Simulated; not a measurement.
# Ce2Cu4Si4, PBE +U: a self-consistent calculation at fixed positions

Program: an electronic-structure code (development build), plane waves with its own PAW datasets. The cell is disordered. It was generated, and needn't be a real material.

## Input

Lengths are in Å, energies in eV and positions fractional. Keys for the starting density, mixing and convergence are left out.

```yaml
crystal:
  lattice:
    - [5.227817, 1.60957, 0.997644]
    - [-4.314342, 4.516763, 0.277609]
    - [1.580591, 0.235065, 6.394163]
  atoms:
    - { symbol: Ce, position: [0.404071, 0.108098, 0.52166] }
    - { symbol: Ce, position: [0.110566, 0.368225, 0.975765] }
    - { symbol: Cu, position: [0.146983, 0.577782, 0.569551] }
    - { symbol: Cu, position: [0.861157, 0.606965, 0.362848] }
    - { symbol: Cu, position: [0.599161, 0.803326, 0.674758] }
    - { symbol: Cu, position: [0.869298, 0.756342, 0.885582] }
    - { symbol: Si, position: [0.273598, 0.965251, 0.138358] }
    - { symbol: Si, position: [0.470622, 0.509024, 0.219701] }
    - { symbol: Si, position: [0.794021, 0.917916, 0.23791] }
    - { symbol: Si, position: [0.971221, 0.181849, 0.46033] }
  symmetry: { detect: false, time_reversal: true }
kpoints:
  mp_grid: { grid: [4, 3, 3], shift: [0.5, 0.0, 0.5] }
magnetization:
  spin_polarized: true
scf:
  occupations: { method: fermi_dirac }
  lower_state_search: "off"
hamiltonian:
  pseudopotentials: { kind: paw }
  xc: pbe
  hubbard:
    projectors: all-electron-ortho-atomic
    sites:
      - { species: Ce, l: f, u: 4.98, j: 0.98 }
      - { species: Cu, l: d, u: 7.66, j: 0.41 }
basis:
  ecutwfc: 420
```

## Result

- Free energy: -42189.5352 eV per cell, -4218.9535 eV per atom (its zero depends on the PAW datasets)
- Energy extrapolated to zero smearing: -42189.4512 eV per cell
- Valence electrons: 116
- k-points at the start of the run: 18
- Spin: collinear
- Total spin moment of the cell: about 2.2 μB

Electrons near each atom are the smooth valence density's integral over a sphere (radii in Å: Ce 1.40, Cu 1.40, Si 1.40). The spheres may overlap, only waves up to 11 Å⁻¹ are summed, and the values aren't ionic charges. The spin moments are the program's own, from other spheres that don't overlap.

| Atom | Electrons | Spin moment, μB |
|---|---|---|
| Ce 1 | 9.50 | 0.96 |
| Ce 2 | 9.37 | 1.00 |
| Cu 3 | 18.70 | 0.00 |
| Cu 4 | 18.75 | 0.00 |
| Cu 5 | 18.57 | 0.00 |
| Cu 6 | 18.60 | 0.00 |
| Si 7 | 3.24 | 0.00 |
| Si 8 | 3.43 | 0.00 |
| Si 9 | 3.83 | 0.00 |
| Si 10 | 3.62 | 0.00 |

Long-wave Fourier components of the smooth valence density, as its integral over the cell times exp(-iG·r), in electrons:

| h k l | d, Å | Re | Im |
|---|---|---|---|
| 0 0 1 | 5.983 | -22.5 | 15.2 |
| 0 1 0 | 5.613 | -18.2 | 40.6 |
| 1 0 1 | 4.675 | 8.01 | -0.95 |
| 1 -1 0 | 4.668 | 2.93 | -1.96 |
| 1 0 0 | 4.574 | 18.6 | 12.3 |
| 1 -1 1 | 4.487 | 0.85 | 3.12 |
| 0 1 1 | 4.309 | -8.45 | 0.52 |
| 0 1 -1 | 3.908 | 27.6 | -14.1 |
| 1 -1 -1 | 3.195 | 40.1 | -5.60 |
| 1 0 2 | 3.169 | -11.1 | 6.42 |
| 1 1 1 | 3.081 | 1.39 | -10.2 |
| 1 0 -1 | 3.076 | 5.22 | 13.1 |
| 1 -2 0 | 3.050 | 8.42 | -6.17 |
| 1 -1 2 | 3.024 | 24.2 | 14.6 |

This state isn't known to be the ground state. An open f shell has many self-consistent states, and a run often ends in a higher one.
